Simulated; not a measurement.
# Zr2Se2Si2, a composed functional: a self-consistent calculation at fixed positions

Program: an electronic-structure code (development build), plane waves with its own PAW datasets. The cell is a known structure type with other elements put in, at an estimated volume. It was generated, and needn't be a real material.

## Input

Lengths are in Å, energies in eV and positions fractional. Keys for the starting density, mixing and convergence are left out.

```yaml
crystal:
  lattice:
    - [3.683715, 0.0, 0.0]
    - [0.0, 3.683715, 0.0]
    - [0.0, 0.0, 8.221265]
  atoms:
    - { symbol: Zr, position: [0.0, 0.5, 0.263] }
    - { symbol: Zr, position: [0.5, 0.0, 0.737] }
    - { symbol: Se, position: [0.0, 0.5, 0.62] }
    - { symbol: Se, position: [0.5, 0.0, 0.38] }
    - { symbol: Si, position: [0.0, 0.0, 0.0] }
    - { symbol: Si, position: [0.5, 0.5, 0.0] }
kpoints:
  mp_grid: { grid: [3, 3, 1], shift: [0, 0, 0] }
magnetization:
  spin_polarized: false
scf:
  occupations: { method: fermi_dirac, width: 0.017 }
hamiltonian:
  pseudopotentials: { kind: paw }
  xc: { preset: r2scan0, exx: 0.334 }
basis:
  ecutwfc: 500
```

## Result

The hybrid ran on the mesh above. Its free energy and density were then corrected to a 5×5×3 mesh, by adding the change that an r2SCAN run showed between the two meshes.

- Free energy: -20627.8760 eV per cell, -3437.9793 eV per atom (its zero depends on the PAW datasets)
- Valence electrons: 64
- k-points at the start of the run: 3
- Spin: not polarised

Electrons near each atom are the smooth valence density's integral over a sphere (radii in Å: Zr 1.40, Se 1.40, Si 1.40). The spheres may overlap, only waves up to 11 Å⁻¹ are summed, and the values aren't ionic charges.

| Atom | Electrons |
|---|---|
| Zr 1 | 9.93 |
| Zr 2 | 9.93 |
| Se 3 | 15.26 |
| Se 4 | 15.26 |
| Si 5 | 3.47 |
| Si 6 | 3.47 |

Long-wave Fourier components of the smooth valence density, as its integral over the cell times exp(-iG·r), in electrons:

| h k l | d, Å | Re | Im |
|---|---|---|---|
| 0 0 1 | 8.221 | -16.9 | 0.00 |
| 0 0 2 | 4.111 | -9.84 | 0.00 |
| 0 1 1 | 3.362 | 0.00 | -2.84 |
| 0 1 -1 | 3.362 | 0.00 | 2.84 |
| 1 0 1 | 3.362 | 0.00 | 2.84 |
| 1 0 -1 | 3.362 | 0.00 | -2.84 |
| 0 1 2 | 2.743 | 0.00 | 18.9 |
| 0 1 -2 | 2.743 | 0.00 | -18.9 |
| 1 0 2 | 2.743 | 0.00 | -18.9 |
| 1 0 -2 | 2.743 | 0.00 | 18.9 |
| 0 0 3 | 2.740 | 16.8 | 0.00 |
| 1 1 0 | 2.605 | -28.2 | 0.00 |
| 1 -1 0 | 2.605 | -28.2 | 0.00 |
| 1 1 1 | 2.483 | 15.6 | 0.00 |

This state isn't known to be the ground state.
